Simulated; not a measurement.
# Rh4Ge3, r2SCAN: a self-consistent calculation at fixed positions

Program: an electronic-structure code (development build), plane waves with its own PAW datasets. The cell is a crystal's, with a point defect. It was generated, and needn't be a real material.

## Input

Lengths are in Å, energies in eV and positions fractional. Keys for the starting density, mixing and convergence are left out.

```yaml
crystal:
  lattice:
    - [6.504145, -0.097632, -0.009167]
    - [-0.08588, 5.720051, 0.055768]
    - [-0.004598, 0.031798, 3.242029]
  atoms:
    - { symbol: Rh, position: [0.217931, 0.992957, 0.25527] }
    - { symbol: Rh, position: [0.788812, 0.004556, 0.717181] }
    - { symbol: Rh, position: [0.714263, 0.465756, 0.778843] }
    - { symbol: Rh, position: [0.293233, 0.48047, 0.249443] }
    - { symbol: Ge, position: [0.556952, 0.170001, 0.248316] }
    - { symbol: Ge, position: [0.438097, 0.809659, 0.750892] }
    - { symbol: Ge, position: [0.936784, 0.697557, 0.253376] }
kpoints:
  mp_grid: { grid: [3, 3, 6], shift: [0.0, 0.0, 0.5] }
magnetization:
  spin_polarized: false
scf:
  occupations: { method: fermi_dirac }
  lower_state_search: "off"
hamiltonian:
  pseudopotentials: { kind: paw }
  xc: r2scan
basis:
  ecutwfc: 500
```

## Result

- Free energy: -38570.7607 eV per cell, -5510.1087 eV per atom (its zero depends on the PAW datasets)
- Energy extrapolated to zero smearing: -38570.6919 eV per cell
- Valence electrons: 110
- k-points at the start of the run: 27
- Spin: not polarised

Electrons near each atom are the smooth valence density's integral over a sphere (radii in Å: Rh 1.40, Ge 1.40). The spheres may overlap, only waves up to 11 Å⁻¹ are summed, and the values aren't ionic charges.

| Atom | Electrons |
|---|---|
| Rh 1 | 16.41 |
| Rh 2 | 16.45 |
| Rh 3 | 16.32 |
| Rh 4 | 16.16 |
| Ge 5 | 13.52 |
| Ge 6 | 13.28 |
| Ge 7 | 13.15 |

Long-wave Fourier components of the smooth valence density, as its integral over the cell times exp(-iG·r), in electrons:

| h k l | d, Å | Re | Im |
|---|---|---|---|
| 1 0 0 | 6.502 | -12.7 | 4.55 |
| 0 1 0 | 5.717 | 6.89 | 7.61 |
| 1 -1 0 | 4.359 | -5.54 | -11.8 |
| 1 1 0 | 4.231 | 5.48 | 9.35 |
| 2 0 0 | 3.251 | -18.9 | 9.50 |
| 0 0 1 | 3.242 | -0.67 | -10.5 |
| 1 0 -1 | 2.904 | 28.2 | 7.68 |
| 1 0 1 | 2.898 | -30.8 | -7.70 |
| 2 -1 0 | 2.863 | 20.5 | -11.9 |
| 0 2 0 | 2.859 | 20.5 | -0.04 |
| 0 1 1 | 2.844 | -10.6 | 1.47 |
| 0 1 -1 | 2.797 | 2.23 | -2.64 |
| 2 1 0 | 2.790 | -14.7 | 6.04 |
| 1 -2 0 | 2.646 | -3.13 | 2.54 |

This state isn't known to be the ground state.
